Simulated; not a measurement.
# O8Mo2Zn2, r2SCAN: a self-consistent calculation at fixed positions

Program: an electronic-structure code (development build), plane waves with its own PAW datasets. The cell is a known structure type with other elements put in, then strained and with its atoms displaced. It was generated, and needn't be a real material. It carries a charge of -1 e.

## Input

Lengths are in Å, energies in eV and positions fractional. Keys for the starting density, mixing and convergence are left out.

```yaml
crystal:
  lattice:
    - [4.883107, 0.03311, -0.024276]
    - [-0.18971, 4.845746, 0.053111]
    - [-0.976549, 0.120029, 6.088306]
  atoms:
    - { symbol: O, position: [0.779478, 0.584449, 0.373844] }
    - { symbol: O, position: [0.208363, 0.412384, 0.633929] }
    - { symbol: Mo, position: [0.042416, 0.271686, 0.336368] }
    - { symbol: Mo, position: [0.962643, 0.744573, 0.6808] }
    - { symbol: O, position: [0.203801, 0.938972, 0.413078] }
    - { symbol: O, position: [0.777257, 0.049669, 0.59767] }
    - { symbol: Zn, position: [0.508008, 0.240771, 0.839757] }
    - { symbol: Zn, position: [0.490552, 0.74171, 0.141641] }
    - { symbol: O, position: [0.241317, 0.430437, 0.144235] }
    - { symbol: O, position: [0.744882, 0.560133, 0.851805] }
    - { symbol: O, position: [0.756143, 0.113711, 0.141077] }
    - { symbol: O, position: [0.251795, 0.903097, 0.880597] }
kpoints:
  mp_grid: { grid: [4, 4, 3], shift: [0.5, 0.5, 0.0] }
magnetization:
  spin_polarized: false
scf:
  occupations: { method: gaussian, width: 0.0998 }
  lower_state_search: "off"
hamiltonian:
  pseudopotentials: { kind: paw }
  xc: r2scan
total_charge: -1
basis:
  ecutwfc: 500
```

## Result

- Free energy: -21127.2057 eV per cell, -1760.6005 eV per atom (its zero depends on the PAW datasets)
- Energy extrapolated to zero smearing: -21127.1849 eV per cell
- Valence electrons: 101
- k-points at the start of the run: 24
- Spin: not polarised

Electrons near each atom are the smooth valence density's integral over a sphere (radii in Å: O 0.95, Mo 1.40, Zn 1.40). The spheres may overlap, only waves up to 11 Å⁻¹ are summed, and the values aren't ionic charges.

| Atom | Electrons |
|---|---|
| O 1 | 5.75 |
| O 2 | 5.79 |
| Mo 3 | 13.75 |
| Mo 4 | 13.69 |
| O 5 | 5.74 |
| O 6 | 5.77 |
| Zn 7 | 11.66 |
| Zn 8 | 11.64 |
| O 9 | 5.81 |
| O 10 | 5.80 |
| O 11 | 5.76 |
| O 12 | 5.79 |

Long-wave Fourier components of the smooth valence density, as the integral over the cell of the density times exp(-iG·r), in electrons:

| h k l | d, Å | Re | Im |
|---|---|---|---|
| 0 0 1 | 6.082 | -1.09 | 1.35 |
| 0 1 0 | 4.845 | -2.24 | -0.37 |
| 1 0 0 | 4.816 | 5.42 | -0.15 |
| 1 0 -1 | 4.114 | -19.4 | 0.10 |
| 0 1 1 | 3.849 | -4.45 | 2.66 |
| 0 1 -1 | 3.732 | 1.50 | -0.41 |
| 1 0 1 | 3.509 | -24.7 | -1.09 |
| 1 -1 0 | 3.462 | 1.61 | 0.05 |
| 1 1 0 | 3.371 | -3.87 | -0.18 |
| 1 -1 -1 | 3.207 | -33.0 | -0.06 |
| 1 1 -1 | 3.070 | 28.3 | -0.03 |
| 0 0 2 | 3.041 | -13.8 | 0.08 |
| 1 -1 1 | 2.844 | 21.9 | 0.10 |
| 1 1 1 | 2.840 | -17.7 | -1.78 |

This state isn't known to be the ground state.
